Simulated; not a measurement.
# NdCuGa3, PBE: a self-consistent calculation at fixed positions

Program: an electronic-structure code (development build), plane waves with its own PAW datasets. The cell is strained, with displaced atoms. It was generated, and needn't be a real material.

## Input

Lengths are in Å, energies in eV and positions fractional. Keys for the starting density, mixing and convergence are left out.

```yaml
crystal:
  lattice:
    - [-0.015549, 4.26055, 0.002359]
    - [4.292175, -0.015549, 0.008579]
    - [2.12769, 2.11958, -5.291925]
  atoms:
    - { symbol: Nd, position: [0.576388, 0.555414, 0.861881] }
    - { symbol: Cu, position: [0.13629, 0.170938, 0.665731] }
    - { symbol: Ga, position: [0.945426, 0.950339, 0.10299] }
    - { symbol: Ga, position: [0.819357, 0.333085, 0.349397] }
    - { symbol: Ga, position: [0.301918, 0.844521, 0.35527] }
kpoints:
  mp_grid: { grid: [5, 5, 4], shift: [0.0, 0.0, 0.0] }
magnetization:
  spin_polarized: false
scf:
  occupations: { method: fermi_dirac }
  lower_state_search: "off"
hamiltonian:
  pseudopotentials: { kind: paw }
  xc: pbe
basis:
  ecutwfc: 420
```

## Result

- Free energy: -25305.6205 eV per cell, -5061.1241 eV per atom (its zero depends on the PAW datasets)
- Energy extrapolated to zero smearing: -25305.2868 eV per cell
- Valence electrons: 72
- k-points at the start of the run: 51
- Spin: not polarised

Electrons near each atom are the smooth valence density's integral over a sphere (radii in Å: Nd 1.40, Cu 1.40, Ga 1.40). The spheres may overlap, only waves up to 11 Å⁻¹ are summed, and the values aren't ionic charges.

| Atom | Electrons |
|---|---|
| Nd 1 | 11.47 |
| Cu 2 | 18.58 |
| Ga 3 | 12.36 |
| Ga 4 | 12.06 |
| Ga 5 | 12.08 |

Long-wave Fourier components of the smooth valence density, as its integral over the cell times exp(-iG·r), in electrons:

| h k l | d, Å | Re | Im |
|---|---|---|---|
| 0 0 1 | 5.297 | -6.43 | -1.96 |
| 0 1 0 | 3.984 | 10.1 | -8.49 |
| 0 1 1 | 3.973 | 9.60 | 5.70 |
| 1 0 0 | 3.954 | 13.7 | -5.13 |
| 1 0 1 | 3.951 | 6.41 | 8.56 |
| 1 -1 0 | 3.035 | 12.0 | -0.65 |
| 1 1 1 | 3.013 | 11.7 | 3.00 |
| 0 1 -1 | 2.732 | -11.0 | 13.2 |
| 0 1 2 | 2.722 | -9.81 | -11.3 |
| 1 0 -1 | 2.720 | -10.5 | 11.4 |
| 1 0 2 | 2.717 | -10.3 | -14.9 |
| 0 0 2 | 2.649 | -10.0 | 1.50 |
| 1 -1 1 | 2.636 | 9.18 | 23.7 |
| 1 -1 -1 | 2.631 | 17.6 | -23.6 |

This state isn't known to be the ground state.
